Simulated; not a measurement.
# Ni3Pb2Se2, r2SCAN: a self-consistent calculation at fixed positions

Program: an electronic-structure code (development build), plane waves with its own PAW datasets. The cell is a crystal's, with a point defect. It was generated, and needn't be a real material.

## Input

Lengths are in Å, energies in eV and positions fractional. Keys for the starting density, mixing and convergence are left out.

```yaml
crystal:
  lattice:
    - [2.864961, 4.9912, -0.065623]
    - [-2.824187, 4.967659, -0.048042]
    - [-0.028497, -3.375258, 4.881174]
  atoms:
    - { symbol: Ni, position: [0.961227, 0.034102, 0.522968] }
    - { symbol: Pb, position: [0.461703, 0.023023, 0.488375] }
    - { symbol: Ni, position: [0.988787, 0.506055, 0.476863] }
    - { symbol: Se, position: [0.2551, 0.280454, 0.833528] }
    - { symbol: Se, position: [0.725279, 0.726095, 0.161603] }
    - { symbol: Ni, position: [0.515846, 0.499168, 0.50389] }
    - { symbol: Pb, position: [0.989399, 0.000428, 0.031501] }
kpoints:
  mp_grid: { grid: [4, 4, 4], shift: [0.5, 0.0, 0.0] }
magnetization:
  spin_polarized: false
scf:
  occupations: { method: fermi_dirac }
  lower_state_search: "off"
hamiltonian:
  pseudopotentials: { kind: paw }
  xc: r2scan
basis:
  ecutwfc: 500
```

## Result

- Free energy: -52329.7455 eV per cell, -7475.6779 eV per atom (its zero depends on the PAW datasets)
- Energy extrapolated to zero smearing: -52329.6685 eV per cell
- Valence electrons: 114
- k-points at the start of the run: 32
- Spin: not polarised

Electrons near each atom are the smooth valence density's integral over a sphere (radii in Å: Ni 1.38, Pb 1.40, Se 1.40). The spheres may overlap, only waves up to 11 Å⁻¹ are summed, and the values aren't ionic charges.

| Atom | Electrons |
|---|---|
| Ni 1 | 17.83 |
| Pb 2 | 12.46 |
| Ni 3 | 17.72 |
| Se 4 | 15.35 |
| Se 5 | 15.31 |
| Ni 6 | 17.16 |
| Pb 7 | 12.03 |

Long-wave Fourier components of the smooth valence density, as its integral over the cell times exp(-iG·r), in electrons:

| h k l | d, Å | Re | Im |
|---|---|---|---|
| 0 0 1 | 4.842 | -34.0 | -2.29 |
| 1 1 -1 | 4.743 | -2.43 | -0.67 |
| 1 0 0 | 4.668 | 13.2 | 4.59 |
| 0 1 0 | 4.653 | -0.08 | -4.32 |
| 1 0 -1 | 4.126 | -18.4 | -2.77 |
| 0 1 -1 | 4.086 | -8.62 | 3.55 |
| 1 1 0 | 4.063 | -9.27 | -2.83 |
| 1 1 -2 | 2.966 | 27.3 | 10.9 |
| 0 1 1 | 2.914 | 30.2 | 4.98 |
| 1 0 1 | 2.907 | 18.0 | -3.30 |
| 2 1 -1 | 2.877 | 34.9 | -6.02 |
| 1 2 -1 | 2.857 | 21.6 | 2.78 |
| 1 -1 0 | 2.845 | 33.2 | 2.58 |
| 1 0 -2 | 2.525 | -6.35 | 5.85 |

This state isn't known to be the ground state.
